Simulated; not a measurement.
# Sm2Se6Yb2, PBE: a self-consistent calculation at fixed positions

Program: an electronic-structure code (development build), plane waves with its own PAW datasets. The cell is strained, with displaced atoms. It was generated, and needn't be a real material.

## Input

Lengths are in Å, energies in eV and positions fractional. Keys for the starting density, mixing and convergence are left out.

```yaml
crystal:
  lattice:
    - [3.874978, -0.016575, -0.118387]
    - [1.964655, -6.310972, -0.188295]
    - [0.293437, -0.195237, -9.565275]
  atoms:
    - { symbol: Sm, position: [0.756382, 0.496091, 0.748575] }
    - { symbol: Sm, position: [0.251751, 0.494357, 0.25104] }
    - { symbol: Se, position: [0.368734, 0.292501, 0.931476] }
    - { symbol: Se, position: [0.640647, 0.703121, 0.430425] }
    - { symbol: Se, position: [0.637646, 0.702679, 0.066966] }
    - { symbol: Se, position: [0.343715, 0.289236, 0.554362] }
    - { symbol: Se, position: [0.08669, 0.810423, 0.754546] }
    - { symbol: Se, position: [0.905561, 0.185982, 0.255216] }
    - { symbol: Yb, position: [0.006973, 0.00223, 0.000102] }
    - { symbol: Yb, position: [0.982597, 0.004086, 0.493875] }
kpoints:
  mp_grid: { grid: [5, 3, 2], shift: [0.0, 0.5, 0.5] }
magnetization:
  spin_polarized: false
scf:
  occupations: { method: fermi_dirac }
  lower_state_search: "off"
hamiltonian:
  pseudopotentials: { kind: paw }
  xc: pbe
basis:
  ecutwfc: 420
```

## Result

- Free energy: -76900.5200 eV per cell, -7690.0520 eV per atom (its zero depends on the PAW datasets)
- Energy extrapolated to zero smearing: -76899.6715 eV per cell
- Valence electrons: 176
- k-points at the start of the run: 15
- Spin: not polarised

Electrons near each atom are the smooth valence density's integral over a sphere (radii in Å: Sm 1.40, Se 1.40, Yb 1.40). The spheres may overlap, only waves up to 11 Å⁻¹ are summed, and the values aren't ionic charges.

| Atom | Electrons |
|---|---|
| Sm 1 | 13.72 |
| Sm 2 | 13.75 |
| Se 3 | 15.19 |
| Se 4 | 15.12 |
| Se 5 | 15.15 |
| Se 6 | 15.15 |
| Se 7 | 15.21 |
| Se 8 | 15.30 |
| Yb 9 | 22.18 |
| Yb 10 | 22.24 |

Long-wave Fourier components of the smooth valence density, as its integral over the cell times exp(-iG·r), in electrons:

| h k l | d, Å | Re | Im |
|---|---|---|---|
| 0 0 1 | 9.546 | -0.70 | -2.11 |
| 0 1 0 | 6.299 | 11.4 | -1.84 |
| 0 1 1 | 5.358 | -4.78 | 1.27 |
| 0 1 -1 | 5.162 | 4.68 | 2.02 |
| 0 0 2 | 4.773 | 26.1 | 5.18 |
| 0 1 2 | 3.881 | 41.0 | -0.44 |
| 0 1 -2 | 3.732 | 37.4 | -3.23 |
| 1 1 0 | 3.706 | 27.9 | 0.15 |
| 1 0 0 | 3.692 | 26.4 | 1.29 |
| 1 1 1 | 3.540 | -7.56 | -2.42 |
| 1 0 1 | 3.498 | 6.63 | -0.94 |
| 1 0 -1 | 3.391 | -9.24 | -2.66 |
| 1 1 -1 | 3.376 | 11.5 | -0.40 |
| 0 0 3 | 3.182 | -1.53 | -3.17 |

This state isn't known to be the ground state.
